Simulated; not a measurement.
# Ge2HgAu4, r2SCAN: a self-consistent calculation at fixed positions

Program: an electronic-structure code (development build), plane waves with its own PAW datasets. The cell is a known structure type with other elements put in, at an estimated volume, with no exact symmetry. It was generated, and needn't be a real material.

## Input

Lengths are in Å, energies in eV and positions fractional. Keys for the starting density, mixing and convergence are left out.

```yaml
crystal:
  lattice:
    - [0.07681221, 5.3459189, 0.12342948]
    - [5.5905459, 0.07681221, -0.08487766]
    - [2.91854379, 2.58795597, -5.45824732]
  atoms:
    - { symbol: Ge, position: [0.740748, 0.244468, 0.507964] }
    - { symbol: Hg, position: [0.000694, 0.023187, 0.996304] }
    - { symbol: Au, position: [0.373931, 0.425942, 0.723978] }
    - { symbol: Au, position: [0.598631, 0.103155, 0.25632] }
    - { symbol: Au, position: [0.914185, 0.862904, 0.7384] }
    - { symbol: Au, position: [0.119512, 0.631794, 0.270757] }
    - { symbol: Ge, position: [0.510954, 0.49706, 0.00712] }
kpoints:
  mp_grid: { grid: [4, 4, 4], shift: [0.5, 0.0, 0.0] }
magnetization:
  spin_polarized: false
scf:
  occupations: { method: fermi_dirac }
  lower_state_search: "off"
hamiltonian:
  pseudopotentials: { kind: paw }
  xc: r2scan
basis:
  ecutwfc: 500
```

## Result

- Free energy: -75083.4875 eV per cell, -10726.2125 eV per atom (its zero depends on the PAW datasets)
- Energy extrapolated to zero smearing: -75083.4489 eV per cell
- Valence electrons: 124
- k-points at the start of the run: 32
- Spin: not polarised

Electrons near each atom are the smooth valence density's integral over a sphere (radii in Å: Ge 1.40, Hg 1.40, Au 1.40). The spheres may overlap, only waves up to 11 Å⁻¹ are summed, and the values aren't ionic charges.

| Atom | Electrons |
|---|---|
| Ge 1 | 13.08 |
| Hg 2 | 19.12 |
| Au 3 | 17.97 |
| Au 4 | 18.12 |
| Au 5 | 18.00 |
| Au 6 | 18.00 |
| Ge 7 | 13.24 |

Long-wave Fourier components of the smooth valence density, as its integral over the cell times exp(-iG·r), in electrons:

| h k l | d, Å | Re | Im |
|---|---|---|---|
| 0 0 1 | 5.471 | 10.5 | 0.36 |
| 0 1 1 | 5.041 | 4.27 | 3.72 |
| 0 1 0 | 4.913 | 2.96 | -7.53 |
| 1 0 0 | 4.889 | 5.13 | 7.86 |
| 1 0 1 | 4.714 | 5.96 | -4.01 |
| 1 1 1 | 3.918 | 14.4 | 1.81 |
| 1 -1 0 | 3.805 | 13.2 | -0.55 |
| 1 -1 -1 | 3.207 | 33.6 | -46.3 |
| 1 1 0 | 3.203 | 35.1 | 46.6 |
| 1 1 2 | 3.168 | 32.0 | -51.1 |
| 0 1 2 | 3.099 | 1.02 | -14.5 |
| 1 0 -1 | 3.079 | 2.84 | -11.0 |
| 1 -1 1 | 3.047 | 29.8 | 46.3 |
| 0 1 -1 | 3.011 | 6.00 | 10.3 |

This state isn't known to be the ground state.
